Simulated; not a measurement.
# Te2Ag2, PBE: a self-consistent calculation at fixed positions

Program: an electronic-structure code (development build), plane waves with its own PAW datasets. The cell is a known structure type with other elements put in, then strained and with its atoms displaced. It was generated, and needn't be a real material.

## Input

Lengths are in Å, energies in eV and positions fractional. Keys for the starting density, mixing and convergence are left out.

```yaml
crystal:
  lattice:
    - [3.112624, -0.073594, 0.044686]
    - [-0.095531, 4.190952, 0.09411]
    - [0.098466, 0.159755, 7.140334]
  atoms:
    - { symbol: Te, position: [0.452534, 0.500602, 0.782048] }
    - { symbol: Ag, position: [0.490749, 0.972476, 0.54099] }
    - { symbol: Ag, position: [0.961734, 0.515986, 0.465231] }
    - { symbol: Te, position: [0.0389, 0.009813, 0.228112] }
kpoints:
  mp_grid: { grid: [6, 4, 3], shift: [0.5, 0.0, 0.5] }
magnetization:
  spin_polarized: false
scf:
  occupations: { method: fermi_dirac }
  lower_state_search: "off"
hamiltonian:
  pseudopotentials: { kind: paw }
  xc: pbe
basis:
  ecutwfc: 420
```

## Result

- Free energy: -29139.7262 eV per cell, -7284.9315 eV per atom (its zero depends on the PAW datasets)
- Energy extrapolated to zero smearing: -29139.7036 eV per cell
- Valence electrons: 70
- k-points at the start of the run: 36
- Spin: not polarised

Electrons near each atom are the smooth valence density's integral over a sphere (radii in Å: Te 1.40, Ag 1.40). The spheres may overlap, only waves up to 11 Å⁻¹ are summed, and the values aren't ionic charges.

| Atom | Electrons |
|---|---|
| Te 1 | 14.17 |
| Ag 2 | 18.49 |
| Ag 3 | 18.47 |
| Te 4 | 14.18 |

Long-wave Fourier components of the smooth valence density, as the integral over the cell of the density times exp(-iG·r), in electrons:

| h k l | d, Å | Re | Im |
|---|---|---|---|
| 0 0 1 | 7.133 | -29.2 | 0.51 |
| 0 1 0 | 4.184 | -0.17 | 3.46 |
| 0 1 1 | 3.683 | -1.44 | -18.7 |
| 0 0 2 | 3.566 | 4.81 | 0.32 |
| 0 1 -1 | 3.539 | 0.59 | 10.6 |
| 1 0 0 | 3.109 | -0.21 | -2.84 |
| 1 0 1 | 2.882 | 0.93 | -25.8 |
| 1 0 -1 | 2.820 | -1.53 | 19.5 |
| 0 1 2 | 2.778 | -0.53 | -13.1 |
| 0 1 -2 | 2.655 | -1.18 | 19.1 |
| 1 -1 0 | 2.554 | -5.79 | -1.50 |
| 1 1 0 | 2.441 | -6.14 | -3.99 |
| 1 -1 -1 | 2.407 | 26.6 | 3.30 |
| 1 -1 1 | 2.402 | 17.4 | 1.70 |

This state isn't known to be the ground state.
